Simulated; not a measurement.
# Cd4P6Cl2, r2SCAN: a self-consistent calculation at fixed positions

Program: an electronic-structure code (development build), plane waves with its own PAW datasets. The cell is a known structure type with other elements put in, at an estimated volume. It was generated, and needn't be a real material.

## Input

Lengths are in Å, energies in eV and positions fractional. Keys for the starting density, mixing and convergence are left out.

```yaml
crystal:
  lattice:
    - [3.942922, 4.436459, 0.0]
    - [3.942922, -4.436459, 0.0]
    - [1.315219, 0.0, -7.237159]
  atoms:
    - { symbol: Cd, position: [0.147, 0.853, 0.0] }
    - { symbol: Cd, position: [0.853, 0.147, 0.5] }
    - { symbol: Cd, position: [0.651, 0.357, 0.92] }
    - { symbol: Cd, position: [0.357, 0.651, 0.42] }
    - { symbol: P, position: [0.168, 0.092, 0.685] }
    - { symbol: P, position: [0.092, 0.168, 0.185] }
    - { symbol: P, position: [0.042, 0.458, 0.995] }
    - { symbol: P, position: [0.458, 0.042, 0.495] }
    - { symbol: P, position: [0.418, 0.338, 0.21] }
    - { symbol: P, position: [0.338, 0.418, 0.71] }
    - { symbol: Cl, position: [0.623, 0.875, 0.93] }
    - { symbol: Cl, position: [0.875, 0.623, 0.43] }
kpoints:
  mp_grid: { grid: [3, 3, 3], shift: [0.0, 0.0, 0.0] }
magnetization:
  spin_polarized: false
scf:
  occupations: { method: methfessel_paxton, width: 0.2297 }
  lower_state_search: "off"
hamiltonian:
  pseudopotentials: { kind: paw }
  xc: r2scan
basis:
  ecutwfc: 500
```

## Result

- Free energy: -39798.4397 eV per cell, -3316.5366 eV per atom (its zero depends on the PAW datasets)
- Energy extrapolated to zero smearing: -39798.4397 eV per cell
- Valence electrons: 124
- k-points at the start of the run: 10
- Spin: not polarised

Electrons near each atom are the smooth valence density's integral over a sphere (radii in Å: Cd 1.40, P 1.39, Cl 1.28). The spheres may overlap, only waves up to 11 Å⁻¹ are summed, and the values aren't ionic charges.

| Atom | Electrons |
|---|---|
| Cd 1 | 18.88 |
| Cd 2 | 18.88 |
| Cd 3 | 18.86 |
| Cd 4 | 18.86 |
| P 5 | 4.95 |
| P 6 | 4.95 |
| P 7 | 4.72 |
| P 8 | 4.72 |
| P 9 | 4.71 |
| P 10 | 4.71 |
| Cl 11 | 6.20 |
| Cl 12 | 6.20 |

Long-wave Fourier components of the smooth valence density, as the integral over the cell of the density times exp(-iG·r), in electrons:

| h k l | d, Å | Re | Im |
|---|---|---|---|
| 0 1 0 | 5.841 | -0.33 | -3.61 |
| 1 0 0 | 5.841 | -0.33 | -3.61 |
| 0 1 1 | 4.877 | 10.5 | 5.34 |
| 1 0 1 | 4.877 | -10.5 | -5.34 |
| 1 -1 0 | 4.436 | -12.3 | 0.00 |
| 0 1 -1 | 4.273 | -10.4 | 0.05 |
| 1 0 -1 | 4.273 | 10.4 | -0.05 |
| 1 1 0 | 3.879 | 46.9 | -1.64 |
| 1 -1 1 | 3.782 | 9.99 | -44.1 |
| 1 -1 -1 | 3.782 | -9.99 | -44.1 |
| 0 0 2 | 3.619 | 48.9 | 26.4 |
| 0 1 2 | 3.280 | 0.54 | -7.92 |
| 1 0 2 | 3.280 | 0.54 | -7.92 |
| 0 2 0 | 2.920 | -11.5 | 0.28 |

This state isn't known to be the ground state.
